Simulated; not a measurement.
# FeF, PBE: a self-consistent calculation at fixed positions

Program: an electronic-structure code (development build), plane waves with its own PAW datasets. The system is an isolated atom, molecule or cluster in a periodic box.

## Input

Lengths are in Å, energies in eV and positions fractional. Keys for the starting density, mixing and convergence are left out.

```yaml
crystal:
  lattice:
    - [8.560607, 0.0, 0.0]
    - [0.0, 8.312959, 0.0]
    - [0.0, 0.0, 8.358848]
  atoms:
    - { symbol: Fe, position: [0.584205, 0.076904, 0.630435] }
    - { symbol: F, position: [0.635581, 0.879539, 0.587243] }
kpoints:
  mp_grid: { grid: [1, 1, 1], shift: [0.0, 0.0, 0.0] }
magnetization:
  spin_polarized: false
scf:
  occupations: { method: fermi_dirac }
  lower_state_search: "off"
hamiltonian:
  pseudopotentials: { kind: paw }
  xc: pbe
basis:
  ecutwfc: 420
```

## Result

- Free energy: -5283.0174 eV per cell, -2641.5087 eV per atom (its zero depends on the PAW datasets)
- Energy extrapolated to zero smearing: -5282.7196 eV per cell
- Valence electrons: 23
- k-points at the start of the run: 1
- Spin: not polarised

Electrons near each atom are the smooth valence density's integral over a sphere (radii in Å: Fe 1.40, F 0.96). The spheres may overlap, only waves up to 11 Å⁻¹ are summed, and the values aren't ionic charges.

| Atom | Electrons |
|---|---|
| Fe 1 | 15.49 |
| F 2 | 6.66 |

Long-wave Fourier components of the smooth valence density, as its integral over the cell times exp(-iG·r), in electrons:

| h k l | d, Å | Re | Im |
|---|---|---|---|
| 1 0 0 | 8.561 | -17.5 | 12.8 |
| 0 0 1 | 8.359 | -16.2 | 14.5 |
| 0 1 0 | 8.313 | 18.4 | -2.03 |
| 1 0 1 | 5.981 | 4.27 | -20.5 |
| 1 0 -1 | 5.981 | 20.1 | 2.00 |
| 1 1 0 | 5.964 | -14.3 | 12.7 |
| 1 -1 0 | 5.964 | -14.0 | 7.53 |
| 0 1 1 | 5.894 | -10.5 | 12.3 |
| 0 1 -1 | 5.894 | -15.2 | -11.3 |
| 1 1 1 | 4.855 | 1.78 | -17.1 |
| 1 1 -1 | 4.855 | 19.2 | 0.30 |
| 1 -1 1 | 4.855 | 5.17 | -15.9 |
| 1 -1 -1 | 4.855 | 13.1 | 3.83 |
| 2 0 0 | 4.280 | 5.55 | -17.7 |

This state isn't known to be the ground state.
